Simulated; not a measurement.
# Mg8Bi2Re2, r2SCAN: a self-consistent calculation at fixed positions

Program: an electronic-structure code (development build), plane waves with its own PAW datasets. The cell is a known structure type with other elements put in, at an estimated volume. It was generated, and needn't be a real material.

## Input

Lengths are in Å, energies in eV and positions fractional. Keys for the starting density, mixing and convergence are left out.

```yaml
crystal:
  lattice:
    - [5.81797044, 3.54562473, 0.0]
    - [5.81797044, -3.54562473, 0.0]
    - [0.1993531, 0.0, -5.73727573]
  atoms:
    - { symbol: Mg, position: [0.1249, 0.1249, 0.218] }
    - { symbol: Mg, position: [0.8751, 0.8751, 0.782] }
    - { symbol: Bi, position: [0.253, 0.253, 0.495] }
    - { symbol: Bi, position: [0.747, 0.747, 0.505] }
    - { symbol: Mg, position: [0.3786, 0.918, 0.7067] }
    - { symbol: Mg, position: [0.082, 0.6214, 0.2933] }
    - { symbol: Mg, position: [0.6214, 0.082, 0.2933] }
    - { symbol: Mg, position: [0.918, 0.3786, 0.7067] }
    - { symbol: Mg, position: [0.4104, 0.4104, 0.755] }
    - { symbol: Mg, position: [0.5896, 0.5896, 0.245] }
    - { symbol: Re, position: [0.7737, 0.2263, 0.0] }
    - { symbol: Re, position: [0.2263, 0.7737, 0.0] }
kpoints:
  mp_grid: { grid: [3, 3, 3], shift: [0.5, 0.5, 0.5] }
magnetization:
  spin_polarized: false
scf:
  occupations: { method: fermi_dirac, width: 0.1207 }
  lower_state_search: "off"
hamiltonian:
  pseudopotentials: { kind: paw }
  xc: r2scan
basis:
  ecutwfc: 500
```

## Result

- Free energy: -61975.3076 eV per cell, -5164.6090 eV per atom (its zero depends on the PAW datasets)
- Energy extrapolated to zero smearing: -61975.1566 eV per cell
- Valence electrons: 140
- k-points at the start of the run: 10
- Spin: not polarised

Electrons near each atom are the smooth valence density's integral over a sphere (radii in Å: Mg 1.40, Bi 1.40, Re 1.40). The spheres may overlap, only waves up to 11 Å⁻¹ are summed, and the values aren't ionic charges.

| Atom | Electrons |
|---|---|
| Mg 1 | 9.63 |
| Mg 2 | 9.63 |
| Bi 3 | 13.79 |
| Bi 4 | 13.79 |
| Mg 5 | 9.59 |
| Mg 6 | 9.59 |
| Mg 7 | 9.59 |
| Mg 8 | 9.59 |
| Mg 9 | 9.30 |
| Mg 10 | 9.30 |
| Re 11 | 13.83 |
| Re 12 | 13.83 |

Long-wave Fourier components of the smooth valence density, as its integral over the cell times exp(-iG·r), in electrons:

| h k l | d, Å | Re | Im |
|---|---|---|---|
| 0 1 0 | 6.054 | 3.53 | 0.00 |
| 1 0 0 | 6.054 | 3.53 | 0.00 |
| 1 1 0 | 5.814 | -1.68 | 0.00 |
| 0 0 1 | 5.737 | -4.54 | 0.00 |
| 0 1 1 | 4.203 | 4.70 | 0.00 |
| 1 0 1 | 4.203 | 4.70 | 0.00 |
| 1 1 1 | 4.157 | 45.3 | 0.00 |
| 0 1 -1 | 4.127 | 4.97 | 0.00 |
| 1 0 -1 | 4.127 | 4.97 | 0.00 |
| 1 1 -1 | 4.015 | 45.5 | 0.00 |
| 1 -1 0 | 3.546 | 1.05 | 0.00 |
| 1 2 0 | 3.401 | -8.45 | 0.00 |
| 2 1 0 | 3.401 | -8.45 | 0.00 |
| 0 2 0 | 3.027 | -18.1 | 0.00 |

This state isn't known to be the ground state.
